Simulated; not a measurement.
# RuAs, a composed functional: a self-consistent calculation at fixed positions

Program: an electronic-structure code (development build), plane waves with its own PAW datasets. The cell is a known structure type with other elements put in, at an estimated volume. It was generated, and needn't be a real material.

## Input

Lengths are in Å, energies in eV and positions fractional. Keys for the starting density, mixing and convergence are left out.

```yaml
crystal:
  lattice:
    - [0.0, 2.602882, 2.602882]
    - [2.602882, 0.0, 2.602882]
    - [2.602882, 2.602882, 0.0]
  atoms:
    - { symbol: Ru, position: [0.0, 0.0, 0.0] }
    - { symbol: As, position: [0.5, 0.5, 0.5] }
kpoints:
  mp_grid: { grid: [6, 6, 6], shift: [0.0, 0.0, 0.0] }
magnetization:
  spin_polarized: false
scf:
  occupations: { method: fermi_dirac }
  lower_state_search: "off"
hamiltonian:
  pseudopotentials: { kind: paw }
  xc: { exchange: slater, correlation: none }
basis:
  ecutwfc: 420
```

## Result

- Free energy: -10337.5590 eV per cell, -5168.7795 eV per atom (its zero depends on the PAW datasets)
- Energy extrapolated to zero smearing: -10337.5109 eV per cell
- Valence electrons: 31
- k-points at the start of the run: 16
- Spin: not polarised

Electrons near each atom are the smooth valence density's integral over a sphere (radii in Å: Ru 1.40, As 1.40). The spheres may overlap, only waves up to 11 Å⁻¹ are summed, and the values aren't ionic charges.

| Atom | Electrons |
|---|---|
| Ru 1 | 15.01 |
| As 2 | 14.19 |

Long-wave Fourier components of the smooth valence density, as its integral over the cell times exp(-iG·r), in electrons:

| h k l | d, Å | Re | Im |
|---|---|---|---|
| 0 0 1 | 3.006 | -0.37 | 0.00 |
| 0 1 0 | 3.006 | -0.37 | 0.00 |
| 1 0 0 | 3.006 | -0.37 | 0.00 |
| 1 1 1 | 3.006 | -0.37 | 0.00 |
| 0 1 1 | 2.603 | 17.3 | 0.00 |
| 1 0 1 | 2.603 | 17.3 | 0.00 |
| 1 1 0 | 2.603 | 17.3 | 0.00 |
| 0 1 -1 | 1.841 | 11.5 | 0.00 |
| 1 0 -1 | 1.841 | 11.5 | 0.00 |
| 1 1 2 | 1.841 | 11.5 | 0.00 |
| 1 2 1 | 1.841 | 11.5 | 0.00 |
| 1 -1 0 | 1.841 | 11.5 | 0.00 |
| 2 1 1 | 1.841 | 11.5 | 0.00 |
| 0 1 2 | 1.570 | -1.92 | 0.00 |

This state isn't known to be the ground state.
